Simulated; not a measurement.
# PSr3O, r2SCAN: a self-consistent calculation at fixed positions

Program: an electronic-structure code (development build), plane waves with its own PAW datasets. The cell is a known structure type with other elements put in, at an estimated volume. It was generated, and needn't be a real material.

## Input

Lengths are in Å, energies in eV and positions fractional. Keys for the starting density, mixing and convergence are left out.

```yaml
crystal:
  lattice:
    - [5.043483, 0.0, 0.0]
    - [0.0, 5.043483, 0.0]
    - [0.0, 0.0, 5.043483]
  atoms:
    - { symbol: P, position: [0.5, 0.5, 0.5] }
    - { symbol: Sr, position: [0.5, 0.0, 0.0] }
    - { symbol: Sr, position: [0.0, 0.5, 0.0] }
    - { symbol: Sr, position: [0.0, 0.0, 0.5] }
    - { symbol: O, position: [0.0, 0.0, 0.0] }
kpoints:
  mp_grid: { grid: [4, 4, 4], shift: [0.0, 0.0, 0.0] }
magnetization:
  spin_polarized: false
scf:
  occupations: { method: fermi_dirac }
  lower_state_search: "off"
hamiltonian:
  pseudopotentials: { kind: paw }
  xc: r2scan
basis:
  ecutwfc: 500
```

## Result

- Free energy: -11998.3883 eV per cell, -2399.6777 eV per atom (its zero depends on the PAW datasets)
- Energy extrapolated to zero smearing: -11998.3601 eV per cell
- Valence electrons: 41
- k-points at the start of the run: 10
- Spin: not polarised

Electrons near each atom are the smooth valence density's integral over a sphere (radii in Å: P 1.39, Sr 1.40, O 0.95). The spheres may overlap, only waves up to 11 Å⁻¹ are summed, and the values aren't ionic charges.

| Atom | Electrons |
|---|---|
| P 1 | 4.20 |
| Sr 2 | 8.09 |
| Sr 3 | 8.09 |
| Sr 4 | 8.09 |
| O 5 | 5.69 |

Long-wave Fourier components of the smooth valence density, as its integral over the cell times exp(-iG·r), in electrons:

| h k l | d, Å | Re | Im |
|---|---|---|---|
| 0 0 1 | 5.043 | 9.00 | 0.00 |
| 0 1 0 | 5.043 | 9.00 | 0.00 |
| 1 0 0 | 5.043 | 9.00 | 0.00 |
| 0 1 1 | 3.566 | 2.02 | 0.00 |
| 0 1 -1 | 3.566 | 2.02 | 0.00 |
| 1 0 1 | 3.566 | 2.02 | 0.00 |
| 1 0 -1 | 3.566 | 2.02 | 0.00 |
| 1 1 0 | 3.566 | 2.02 | 0.00 |
| 1 -1 0 | 3.566 | 2.02 | 0.00 |
| 1 1 1 | 2.912 | -10.4 | 0.00 |
| 1 1 -1 | 2.912 | -10.4 | 0.00 |
| 1 -1 1 | 2.912 | -10.4 | 0.00 |
| 1 -1 -1 | 2.912 | -10.4 | 0.00 |
| 0 0 2 | 2.522 | 16.1 | 0.00 |

This state isn't known to be the ground state.
